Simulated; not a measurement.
# K4Cu4O4, PBE +U: a self-consistent calculation at fixed positions

Program: an electronic-structure code (development build), plane waves with its own PAW datasets. The cell matches entry 1535585 of the Crystallography Open Database, at 1.002 times its volume per atom.

## Input

Lengths are in Å, energies in eV and positions fractional. Keys for the starting density, mixing and convergence are left out.

```yaml
crystal:
  lattice:
    - [-4.67737231, 4.67737231, 2.72138026]
    - [4.67737231, -4.67737231, 2.72138026]
    - [4.67737231, 4.67737231, -2.72138026]
  atoms:
    - { symbol: K, position: [0.7484, 0.9354, 0.187] }
    - { symbol: K, position: [0.0646, 0.2516, 0.813] }
    - { symbol: K, position: [0.7484, 0.5614, 0.813] }
    - { symbol: K, position: [0.4386, 0.2516, 0.187] }
    - { symbol: Cu, position: [0.1103, 0.6103, 0.2206], spin: 1.0 }
    - { symbol: Cu, position: [0.3897, 0.6103, 0.5], spin: 1.0 }
    - { symbol: Cu, position: [0.3897, 0.8897, 0.7794], spin: 1.0 }
    - { symbol: Cu, position: [0.1103, 0.8897, 0.5], spin: -1.0 }
    - { symbol: O, position: [0.2258, 0.0038, 0.778] }
    - { symbol: O, position: [0.9962, 0.7742, 0.222] }
    - { symbol: O, position: [0.2258, 0.4478, 0.222] }
    - { symbol: O, position: [0.5522, 0.7742, 0.778] }
kpoints:
  mp_grid: { grid: [4, 4, 3], shift: [0.0, 0.0, 0.0] }
magnetization:
  spin_polarized: true
scf:
  occupations: { method: fermi_dirac, width: 0.0433 }
hamiltonian:
  pseudopotentials: { kind: paw }
  xc: pbe
  hubbard:
    projectors: all-electron-ortho-atomic
    sites: [{ species: Cu, l: d, u_eff: 4.22 }]
total_charge: 2
basis:
  ecutwfc: 420
```

## Result

- Free energy: -34931.1844 eV per cell, -2910.9320 eV per atom (its zero depends on the PAW datasets)
- Energy extrapolated to zero smearing: -34931.1787 eV per cell
- Valence electrons: 134
- k-points at the start of the run: 17
- Spin: collinear
- Total spin moment of the cell: about 0.0 μB

Electrons near each atom are the smooth valence density's integral over a sphere (radii in Å: K 1.40, Cu 1.40, O 0.95). The spheres may overlap, only waves up to 11 Å⁻¹ are summed, and the values aren't ionic charges. The spin moments are the program's own, from other spheres that don't overlap.

| Atom | Electrons | Spin moment, μB |
|---|---|---|
| K 1 | 7.81 | 0.00 |
| K 2 | 7.81 | 0.00 |
| K 3 | 7.81 | 0.00 |
| K 4 | 7.81 | 0.00 |
| Cu 5 | 18.99 | 0.00 |
| Cu 6 | 18.96 | 0.23 |
| Cu 7 | 18.99 | 0.00 |
| Cu 8 | 18.96 | -0.23 |
| O 9 | 5.57 | -0.20 |
| O 10 | 5.57 | -0.20 |
| O 11 | 5.57 | 0.20 |
| O 12 | 5.57 | 0.20 |

Long-wave Fourier components of the smooth valence density, as its integral over the cell times exp(-iG·r), in electrons:

| h k l | d, Å | Re | Im |
|---|---|---|---|
| 0 0 1 | 6.615 | -13.1 | 0.00 |
| 1 -1 0 | 6.615 | -13.1 | 0.00 |
| 0 1 0 | 4.704 | 1.77 | 43.4 |
| 0 1 -1 | 4.704 | 1.77 | -43.4 |
| 1 0 0 | 4.704 | 1.77 | -43.4 |
| 1 0 -1 | 4.704 | 1.77 | 43.4 |
| 1 -1 1 | 4.677 | -7.58 | 0.00 |
| 1 -1 -1 | 4.677 | -7.58 | 0.00 |
| 0 1 1 | 3.317 | -1.04 | 5.54 |
| 0 1 -2 | 3.317 | -1.04 | -5.54 |
| 1 0 1 | 3.317 | -1.04 | -5.54 |
| 1 0 -2 | 3.317 | -1.04 | 5.54 |
| 1 -2 0 | 3.317 | -1.05 | -5.48 |
| 1 -2 1 | 3.317 | -1.05 | 5.48 |

This state isn't known to be the ground state.
